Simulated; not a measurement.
# Hf2Si2S2, PBE0: a self-consistent calculation at fixed positions

Program: an electronic-structure code (development build), plane waves with its own PAW datasets. The cell is a crystal's, with a point defect. It was generated, and needn't be a real material.

## Input

Lengths are in Å, energies in eV and positions fractional. Keys for the starting density, mixing and convergence are left out.

```yaml
crystal:
  lattice:
    - [3.543275, -0.0348, 0.039428]
    - [-0.0348, 3.490044, -0.047456]
    - [0.089609, -0.107855, 7.956341]
  atoms:
    - { symbol: Hf, position: [0.988524, 0.02067, 0.016279] }
    - { symbol: Si, position: [0.542611, 0.518281, 0.993376] }
    - { symbol: S, position: [0.01867, 0.525383, 0.59894] }
    - { symbol: S, position: [0.560458, 0.032057, 0.416564] }
    - { symbol: Hf, position: [0.051994, 0.544629, 0.274166] }
    - { symbol: Si, position: [0.534911, 0.938447, 0.766999] }
kpoints:
  mp_grid: { grid: [3, 3, 1], shift: [0, 0, 0] }
magnetization:
  spin_polarized: false
scf:
  occupations: { method: fermi_dirac }
hamiltonian:
  pseudopotentials: { kind: paw }
  xc: pbe0
basis:
  ecutwfc: 420
```

## Result

The hybrid ran on the mesh above. Its free energy and density were then corrected to a 5×5×3 mesh, by adding the change that a PBE run showed between the two meshes.

- Free energy: -34516.0445 eV per cell, -5752.6741 eV per atom (its zero depends on the PAW datasets)
- Valence electrons: 72
- k-points at the start of the run: 5
- Spin: not polarised

Electrons near each atom are the smooth valence density's integral over a sphere (radii in Å: Hf 1.40, Si 1.40, S 1.32). The spheres may overlap, only waves up to 11 Å⁻¹ are summed, and the values aren't ionic charges.

| Atom | Electrons |
|---|---|
| Hf 1 | 24.67 |
| Si 2 | 4.17 |
| S 3 | 5.29 |
| S 4 | 5.37 |
| Hf 5 | 24.13 |
| Si 6 | 3.26 |

Long-wave Fourier components of the smooth valence density, as the integral over the cell of the density times exp(-iG·r), in electrons:

| h k l | d, Å | Re | Im |
|---|---|---|---|
| 0 0 1 | 7.953 | 15.3 | -22.6 |
| 0 0 2 | 3.976 | 3.89 | 2.12 |
| 1 0 0 | 3.542 | 34.6 | -3.13 |
| 0 1 0 | 3.489 | 0.51 | 3.41 |
| 1 0 1 | 3.262 | 8.84 | -15.1 |
| 0 1 -1 | 3.227 | 15.6 | -16.1 |
| 1 0 -1 | 3.210 | 19.1 | 18.9 |
| 0 1 1 | 3.164 | 22.8 | 10.4 |
| 1 0 2 | 2.674 | 1.45 | 3.78 |
| 0 1 -2 | 2.658 | 30.2 | -2.48 |
| 0 0 3 | 2.651 | 23.3 | 8.77 |
| 1 0 -2 | 2.616 | -0.01 | 8.80 |
| 0 1 2 | 2.588 | 27.4 | -10.3 |
| 1 -1 0 | 2.510 | -3.67 | 4.17 |

This state isn't known to be the ground state.
